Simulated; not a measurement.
# Bi2Cl6, BLYP: a self-consistent calculation at fixed positions

Program: an electronic-structure code (development build), plane waves with its own PAW datasets. The cell is a known structure type with other elements put in, then strained and with its atoms displaced. It was generated, and needn't be a real material.

## Input

Lengths are in Å, energies in eV and positions fractional. Keys for the starting density, mixing and convergence are left out.

```yaml
crystal:
  lattice:
    - [5.253337, -0.015015, -0.037646]
    - [0.832682, 5.421322, -0.00081]
    - [1.575448, 2.311485, 7.602584]
  atoms:
    - { symbol: Bi, position: [0.209697, 0.470708, 0.189118] }
    - { symbol: Bi, position: [0.835251, 0.511016, 0.793811] }
    - { symbol: Cl, position: [0.865787, 0.222914, 0.145922] }
    - { symbol: Cl, position: [0.125107, 0.800684, 0.855202] }
    - { symbol: Cl, position: [0.245346, 0.239051, 0.481725] }
    - { symbol: Cl, position: [0.742225, 0.802081, 0.566231] }
    - { symbol: Cl, position: [0.450762, 0.799597, 0.201505] }
    - { symbol: Cl, position: [0.589989, 0.187305, 0.779862] }
kpoints:
  mp_grid: { grid: [4, 4, 3], shift: [0.0, 0.0, 0.0] }
magnetization:
  spin_polarized: false
scf:
  occupations: { method: gaussian, width: 0.0181 }
  lower_state_search: "off"
hamiltonian:
  pseudopotentials: { kind: paw }
  xc: blyp
basis:
  ecutwfc: 420
```

## Result

- Free energy: -31360.4835 eV per cell, -3920.0604 eV per atom (its zero depends on the PAW datasets)
- Energy extrapolated to zero smearing: -31360.4835 eV per cell
- Valence electrons: 72
- k-points at the start of the run: 26
- Spin: not polarised

Electrons near each atom are the smooth valence density's integral over a sphere (radii in Å: Bi 1.40, Cl 1.28). The spheres may overlap, only waves up to 11 Å⁻¹ are summed, and the values aren't ionic charges.

| Atom | Electrons |
|---|---|
| Bi 1 | 12.78 |
| Bi 2 | 13.03 |
| Cl 3 | 6.26 |
| Cl 4 | 6.26 |
| Cl 5 | 6.26 |
| Cl 6 | 6.45 |
| Cl 7 | 6.26 |
| Cl 8 | 6.28 |

Long-wave Fourier components of the smooth valence density, as its integral over the cell times exp(-iG·r), in electrons:

| h k l | d, Å | Re | Im |
|---|---|---|---|
| 0 0 1 | 7.612 | 7.22 | 2.47 |
| 0 1 0 | 5.188 | -14.0 | -1.71 |
| 1 0 0 | 5.136 | 6.21 | 0.23 |
| 0 1 1 | 5.023 | -10.5 | 1.86 |
| 1 0 1 | 4.588 | -14.9 | 2.52 |
| 1 1 1 | 3.997 | 13.5 | -2.23 |
| 1 0 -1 | 3.990 | 22.5 | -3.81 |
| 1 1 0 | 3.841 | -9.53 | 1.14 |
| 0 0 2 | 3.806 | -17.8 | -4.82 |
| 0 1 -1 | 3.801 | -2.35 | -0.44 |
| 0 1 2 | 3.612 | 10.7 | 0.67 |
| 1 -1 0 | 3.484 | -7.07 | 2.89 |
| 1 0 2 | 3.303 | -1.85 | -0.51 |
| 1 1 2 | 3.298 | 0.22 | 2.78 |

This state isn't known to be the ground state.
